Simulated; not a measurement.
# HfO2, r2SCAN: a self-consistent calculation at fixed positions

Program: an electronic-structure code (development build), plane waves with its own PAW datasets. The cell is strained, with displaced atoms. It was generated, and needn't be a real material.

## Input

Lengths are in Å, energies in eV and positions fractional. Keys for the starting density, mixing and convergence are left out.

```yaml
crystal:
  lattice:
    - [0.001842, 2.673404, 2.625053]
    - [2.604244, -0.001837, 2.628732]
    - [2.588822, 2.661661, 0.013585]
  atoms:
    - { symbol: Hf, position: [0.995381, 0.014443, 0.052916] }
    - { symbol: O, position: [0.178032, 0.261292, 0.263928] }
    - { symbol: O, position: [0.746141, 0.746705, 0.706943] }
kpoints:
  mp_grid: { grid: [6, 6, 6], shift: [0.0, 0.0, 0.5] }
magnetization:
  spin_polarized: false
scf:
  occupations: { method: fermi_dirac }
  lower_state_search: "off"
hamiltonian:
  pseudopotentials: { kind: paw }
  xc: r2scan
basis:
  ecutwfc: 500
```

## Result

- Free energy: -16875.4016 eV per cell, -5625.1339 eV per atom (its zero depends on the PAW datasets)
- Energy extrapolated to zero smearing: -16875.4016 eV per cell
- Valence electrons: 38
- k-points at the start of the run: 108
- Spin: not polarised

Electrons near each atom are the smooth valence density's integral over a sphere (radii in Å: Hf 1.40, O 0.95). The spheres may overlap, only waves up to 11 Å⁻¹ are summed, and the values aren't ionic charges.

| Atom | Electrons |
|---|---|
| Hf 1 | 24.11 |
| O 2 | 5.81 |
| O 3 | 5.81 |

Long-wave Fourier components of the smooth valence density, as its integral over the cell times exp(-iG·r), in electrons:

| h k l | d, Å | Re | Im |
|---|---|---|---|
| 0 1 0 | 3.042 | 17.0 | -1.57 |
| 1 1 1 | 3.039 | 16.2 | -6.64 |
| 1 0 0 | 3.036 | 19.4 | 0.98 |
| 0 0 1 | 3.018 | 14.8 | -5.79 |
| 1 0 1 | 2.668 | 7.28 | -7.57 |
| 1 1 0 | 2.620 | 7.71 | -2.73 |
| 0 1 1 | 2.595 | 6.24 | -7.00 |
| 2 1 1 | 1.873 | 15.2 | -1.20 |
| 0 1 -1 | 1.866 | 16.3 | 2.02 |
| 1 -1 0 | 1.865 | 16.3 | 2.73 |
| 1 1 2 | 1.856 | 13.2 | -5.26 |
| 1 2 1 | 1.850 | 15.0 | -3.64 |
| 1 0 -1 | 1.838 | 15.2 | 4.59 |
| 2 0 1 | 1.605 | 7.74 | -2.96 |

This state isn't known to be the ground state.
